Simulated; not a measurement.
# Sr4P2S8Pd2, PBE: a self-consistent calculation at fixed positions

Program: an electronic-structure code (development build), plane waves with its own PAW datasets. The cell is a known structure type with other elements put in, then strained and with its atoms displaced. It was generated, and needn't be a real material.

## Input

Lengths are in Å, energies in eV and positions fractional. Keys for the starting density, mixing and convergence are left out.

```yaml
crystal:
  lattice:
    - [6.288031, 0.074419, -0.01257]
    - [0.077054, 6.376986, 0.035166]
    - [-0.446751, 0.044192, 9.045976]
  atoms:
    - { symbol: Sr, position: [0.465406, 0.249398, 0.831276] }
    - { symbol: Sr, position: [0.548976, 0.74221, 0.170118] }
    - { symbol: P, position: [0.26227, 0.259635, 0.282383] }
    - { symbol: P, position: [0.752961, 0.768168, 0.735031] }
    - { symbol: S, position: [0.309246, 0.237075, 0.486431] }
    - { symbol: S, position: [0.703819, 0.76771, 0.492224] }
    - { symbol: S, position: [0.888845, 0.015922, 0.764709] }
    - { symbol: S, position: [0.098738, 0.482652, 0.237746] }
    - { symbol: S, position: [0.089301, 0.987588, 0.22867] }
    - { symbol: S, position: [0.923758, 0.502102, 0.765241] }
    - { symbol: Pd, position: [0.989528, 0.500144, 0.002168] }
    - { symbol: Pd, position: [0.008711, 0.001516, 0.99661] }
    - { symbol: Sr, position: [0.784593, 0.242638, 0.465716] }
    - { symbol: Sr, position: [0.214986, 0.753864, 0.520387] }
    - { symbol: S, position: [0.536162, 0.257721, 0.172373] }
    - { symbol: S, position: [0.480106, 0.739064, 0.828806] }
kpoints:
  mp_grid: { grid: [3, 3, 2], shift: [0.5, 0.0, 0.5] }
magnetization:
  spin_polarized: false
scf:
  occupations: { method: fermi_dirac }
  lower_state_search: "off"
hamiltonian:
  pseudopotentials: { kind: paw }
  xc: pbe
basis:
  ecutwfc: 420
```

## Result

- Free energy: -36862.1772 eV per cell, -2303.8861 eV per atom (its zero depends on the PAW datasets)
- Energy extrapolated to zero smearing: -36862.0934 eV per cell
- Valence electrons: 134
- k-points at the start of the run: 9
- Spin: not polarised

Electrons near each atom are the smooth valence density's integral over a sphere (radii in Å: Sr 1.40, P 1.39, S 1.32, Pd 1.40). The spheres may overlap, only waves up to 11 Å⁻¹ are summed, and the values aren't ionic charges.

| Atom | Electrons |
|---|---|
| Sr 1 | 7.97 |
| Sr 2 | 7.97 |
| P 3 | 6.52 |
| P 4 | 6.11 |
| S 5 | 5.76 |
| S 6 | 5.43 |
| S 7 | 5.97 |
| S 8 | 6.05 |
| S 9 | 5.69 |
| S 10 | 5.76 |
| Pd 11 | 17.54 |
| Pd 12 | 17.58 |
| Sr 13 | 8.02 |
| Sr 14 | 8.00 |
| S 15 | 5.52 |
| S 16 | 5.58 |

Long-wave Fourier components of the smooth valence density, as its integral over the cell times exp(-iG·r), in electrons:

| h k l | d, Å | Re | Im |
|---|---|---|---|
| 0 0 1 | 9.045 | 20.5 | -1.41 |
| 0 1 0 | 6.375 | 0.81 | -0.70 |
| 1 0 0 | 6.278 | 23.8 | 1.55 |
| 1 0 -1 | 5.287 | 31.5 | 0.55 |
| 0 1 1 | 5.238 | -6.32 | 1.20 |
| 0 1 -1 | 5.184 | 3.12 | -1.21 |
| 1 0 1 | 5.037 | 11.5 | 1.15 |
| 1 1 0 | 4.529 | -2.56 | 0.08 |
| 0 0 2 | 4.522 | 16.5 | 3.08 |
| 1 -1 0 | 4.420 | 3.01 | -0.34 |
| 1 1 -1 | 4.098 | 0.44 | -2.64 |
| 1 -1 -1 | 4.042 | 2.26 | -0.95 |
| 1 1 1 | 4.003 | -8.34 | -2.51 |
| 1 -1 1 | 3.904 | 8.12 | -2.37 |

This state isn't known to be the ground state.
